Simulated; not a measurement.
# Np2Os4, a composed functional: a self-consistent calculation at fixed positions

Program: an electronic-structure code (development build), plane waves with its own PAW datasets. The cell matches entry 1522345 of the Crystallography Open Database, at 1.042 times its volume per atom.

## Input

Lengths are in Å, energies in eV and positions fractional. Keys for the starting density, mixing and convergence are left out.

```yaml
crystal:
  lattice:
    - [0.0, 3.816607, 3.816607]
    - [3.816607, 0.0, 3.816607]
    - [3.816607, 3.816607, 0.0]
  atoms:
    - { symbol: Np, position: [0.0, 0.0, 0.0], spin: 3.0 }
    - { symbol: Np, position: [0.25, 0.25, 0.25], spin: 3.0 }
    - { symbol: Os, position: [0.625, 0.625, 0.625], spin: 2.0 }
    - { symbol: Os, position: [0.125, 0.625, 0.625], spin: 2.0 }
    - { symbol: Os, position: [0.625, 0.625, 0.125], spin: 2.0 }
    - { symbol: Os, position: [0.625, 0.125, 0.625], spin: 2.0 }
kpoints:
  mp_grid: { grid: [2, 2, 2], shift: [0, 0, 0] }
magnetization:
  spin_polarized: true
scf:
  occupations: { method: fermi_dirac }
hamiltonian:
  pseudopotentials: { kind: paw }
  xc:
    exchange: pbe
    correlation: pbe
    exx: { coeff: 0.188, omega: 0.208 }
basis:
  ecutwfc: 420
```

## Result

The hybrid ran on the mesh above. Its free energy and density were then corrected to a 4×4×4 mesh, by adding the change that a PBE run showed between the two meshes.

- Free energy: -74670.0383 eV per cell, -12445.0064 eV per atom (its zero depends on the PAW datasets)
- Valence electrons: 94
- k-points at the start of the run: 3
- Spin: collinear
- Total spin moment of the cell: about 4.2 μB

Electrons near each atom are the smooth valence density's integral over a sphere (radii in Å: Np 1.40, Os 1.40). The spheres may overlap, only waves up to 11 Å⁻¹ are summed, and the values aren't ionic charges. The spin moments are the program's own, from other spheres that don't overlap.

| Atom | Electrons | Spin moment, μB |
|---|---|---|
| Np 1 | 12.14 | 3.75 |
| Np 2 | 12.14 | 3.75 |
| Os 3 | 14.99 | -1.14 |
| Os 4 | 14.99 | -1.14 |
| Os 5 | 14.99 | -1.14 |
| Os 6 | 14.99 | -1.14 |

Long-wave Fourier components of the smooth valence density, as the integral over the cell of the density times exp(-iG·r), in electrons:

| h k l | d, Å | Re | Im |
|---|---|---|---|
| 0 0 1 | 4.407 | -7.31 | 7.31 |
| 0 1 0 | 4.407 | -7.31 | 7.31 |
| 1 0 0 | 4.407 | -7.31 | 7.31 |
| 1 1 1 | 4.407 | -7.31 | -7.31 |
| 0 1 -1 | 2.699 | 10.9 | 0.00 |
| 1 0 -1 | 2.699 | 10.9 | 0.00 |
| 1 1 2 | 2.699 | 10.9 | 0.00 |
| 1 2 1 | 2.699 | 10.9 | 0.00 |
| 1 -1 0 | 2.699 | 10.9 | 0.00 |
| 2 1 1 | 2.699 | 10.9 | 0.00 |
| 0 1 2 | 2.301 | 13.2 | 13.2 |
| 0 2 1 | 2.301 | 13.2 | 13.2 |
| 1 0 2 | 2.301 | 13.2 | 13.2 |
| 1 2 2 | 2.301 | 13.2 | -13.2 |

This state isn't known to be the ground state. The atoms' spin moments are those before the correction to the finer mesh. An open f shell has many self-consistent states, and a run often ends in a higher one.
